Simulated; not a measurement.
# Au8In4Rb2, PBE: a self-consistent calculation at fixed positions

Program: an electronic-structure code (development build), plane waves with its own PAW datasets. The cell is a known structure type with other elements put in, then strained and with its atoms displaced. It was generated, and needn't be a real material.

## Input

Lengths are in Å, energies in eV and positions fractional. Keys for the starting density, mixing and convergence are left out.

```yaml
crystal:
  lattice:
    - [-4.228512, 4.295565, 4.121688]
    - [4.39372, -4.25857, 4.254483]
    - [4.229238, 4.259296, -4.083371]
  atoms:
    - { symbol: Au, position: [0.976474, 0.486063, 0.803689] }
    - { symbol: Au, position: [0.462885, 0.649426, 0.460751] }
    - { symbol: Au, position: [0.720092, 0.195092, 0.224995] }
    - { symbol: Au, position: [0.157256, 0.98413, 0.518227] }
    - { symbol: Au, position: [0.554415, 0.316009, 0.524946] }
    - { symbol: Au, position: [0.966803, 0.491497, 0.169045] }
    - { symbol: Au, position: [0.799239, 0.038796, 0.496958] }
    - { symbol: Au, position: [0.308402, 0.84196, 0.79037] }
    - { symbol: In, position: [0.630481, 0.147111, 0.802774] }
    - { symbol: In, position: [0.192614, 0.392799, 0.525949] }
    - { symbol: In, position: [0.37748, 0.911589, 0.229049] }
    - { symbol: In, position: [0.808055, 0.628139, 0.459478] }
    - { symbol: Rb, position: [0.208538, 0.228434, 0.018237] }
    - { symbol: Rb, position: [0.764613, 0.751933, 0.027744] }
kpoints:
  mp_grid: { grid: [3, 3, 3], shift: [0.0, 0.0, 0.0] }
magnetization:
  spin_polarized: false
scf:
  occupations: { method: cold, width: 0.0503 }
  lower_state_search: "off"
hamiltonian:
  pseudopotentials: { kind: paw }
  xc: pbe
basis:
  ecutwfc: 420
```

## Result

- Free energy: -134121.2610 eV per cell, -9580.0901 eV per atom (its zero depends on the PAW datasets)
- Energy extrapolated to zero smearing: -134121.2605 eV per cell
- Valence electrons: 222
- k-points at the start of the run: 14
- Spin: not polarised

Electrons near each atom are the smooth valence density's integral over a sphere (radii in Å: Au 1.40, In 1.40, Rb 1.40). The spheres may overlap, only waves up to 11 Å⁻¹ are summed, and the values aren't ionic charges.

| Atom | Electrons |
|---|---|
| Au 1 | 17.93 |
| Au 2 | 17.97 |
| Au 3 | 18.08 |
| Au 4 | 17.92 |
| Au 5 | 18.04 |
| Au 6 | 18.02 |
| Au 7 | 17.98 |
| Au 8 | 17.93 |
| In 9 | 11.65 |
| In 10 | 11.56 |
| In 11 | 11.58 |
| In 12 | 11.62 |
| Rb 13 | 7.54 |
| Rb 14 | 7.54 |

Long-wave Fourier components of the smooth valence density, as its integral over the cell times exp(-iG·r), in electrons:

| h k l | d, Å | Re | Im |
|---|---|---|---|
| 0 1 0 | 6.127 | -1.52 | -10.1 |
| 1 -1 0 | 6.072 | -49.1 | -6.54 |
| 0 0 1 | 6.071 | -48.1 | -2.60 |
| 1 0 0 | 6.010 | 0.89 | 11.0 |
| 0 1 -1 | 5.957 | -1.22 | -0.93 |
| 1 0 -1 | 5.889 | -1.73 | -1.80 |
| 1 -1 -1 | 4.309 | -39.2 | 0.03 |
| 1 -1 1 | 4.277 | -25.5 | -6.36 |
| 1 1 -1 | 4.186 | -35.9 | -9.13 |
| 0 1 1 | 3.550 | -10.5 | 3.30 |
| 1 -2 0 | 3.539 | 3.83 | -12.2 |
| 1 0 1 | 3.518 | 33.1 | 0.34 |
| 1 1 0 | 3.502 | 2.53 | -8.76 |
| 1 -2 1 | 3.497 | -11.3 | 8.87 |

This state isn't known to be the ground state.
